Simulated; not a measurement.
# Ba4Bi4Zn2, r2SCAN: a self-consistent calculation at fixed positions

Program: an electronic-structure code (development build), plane waves with its own PAW datasets. The cell is strained, with displaced atoms. It was generated, and needn't be a real material.

## Input

Lengths are in Å, energies in eV and positions fractional. Keys for the starting density, mixing and convergence are left out.

```yaml
crystal:
  lattice:
    - [0.165119, -0.039365, 7.460635]
    - [7.499182, -3.839849, 3.917362]
    - [7.140589, 3.459147, -3.583699]
  atoms:
    - { symbol: Ba, position: [0.269787, 0.053362, 0.664835] }
    - { symbol: Ba, position: [0.689112, 0.946565, 0.323628] }
    - { symbol: Ba, position: [0.204417, 0.653459, 0.084345] }
    - { symbol: Ba, position: [0.819658, 0.322766, 0.957639] }
    - { symbol: Bi, position: [0.250917, 0.838786, 0.369919] }
    - { symbol: Bi, position: [0.763669, 0.132338, 0.649068] }
    - { symbol: Bi, position: [0.172695, 0.41356, 0.821148] }
    - { symbol: Bi, position: [0.79082, 0.570408, 0.185568] }
    - { symbol: Zn, position: [0.286301, 0.480886, 0.507375] }
    - { symbol: Zn, position: [0.767549, 0.507649, 0.509891] }
kpoints:
  mp_grid: { grid: [4, 3, 3], shift: [0.0, 0.5, 0.0] }
magnetization:
  spin_polarized: false
scf:
  occupations: { method: fermi_dirac }
  lower_state_search: "off"
hamiltonian:
  pseudopotentials: { kind: paw }
  xc: r2scan
basis:
  ecutwfc: 500
```

## Result

- Free energy: -80161.7872 eV per cell, -8016.1787 eV per atom (its zero depends on the PAW datasets)
- Energy extrapolated to zero smearing: -80161.7770 eV per cell
- Valence electrons: 124
- k-points at the start of the run: 19
- Spin: not polarised

Electrons near each atom are the smooth valence density's integral over a sphere (radii in Å: Ba 1.40, Bi 1.40, Zn 1.40). The spheres may overlap, only waves up to 11 Å⁻¹ are summed, and the values aren't ionic charges.

| Atom | Electrons |
|---|---|
| Ba 1 | 7.33 |
| Ba 2 | 7.32 |
| Ba 3 | 7.36 |
| Ba 4 | 7.34 |
| Bi 5 | 12.97 |
| Bi 6 | 12.95 |
| Bi 7 | 13.00 |
| Bi 8 | 12.96 |
| Zn 9 | 11.00 |
| Zn 10 | 11.14 |

Long-wave Fourier components of the smooth valence density, as its integral over the cell times exp(-iG·r), in electrons:

| h k l | d, Å | Re | Im |
|---|---|---|---|
| 0 1 1 | 7.307 | 25.4 | -0.09 |
| 1 1 0 | 6.763 | 2.50 | -3.35 |
| 0 1 0 | 6.636 | -22.5 | -1.09 |
| 1 0 -1 | 6.524 | 2.23 | -2.81 |
| 0 0 1 | 6.365 | -21.1 | -0.10 |
| 1 1 -1 | 5.222 | 2.34 | 0.90 |
| 1 0 0 | 5.175 | 9.81 | 0.38 |
| 1 2 0 | 4.394 | 23.7 | 5.22 |
| 1 -1 -1 | 4.236 | 17.9 | -0.15 |
| 1 1 1 | 4.210 | -19.0 | -2.12 |
| 1 2 1 | 4.163 | 2.83 | 4.35 |
| 0 2 1 | 4.145 | -17.5 | 1.04 |
| 1 0 -2 | 4.117 | -22.1 | -2.15 |
| 1 -1 -2 | 3.997 | 6.58 | 0.85 |

This state isn't known to be the ground state.
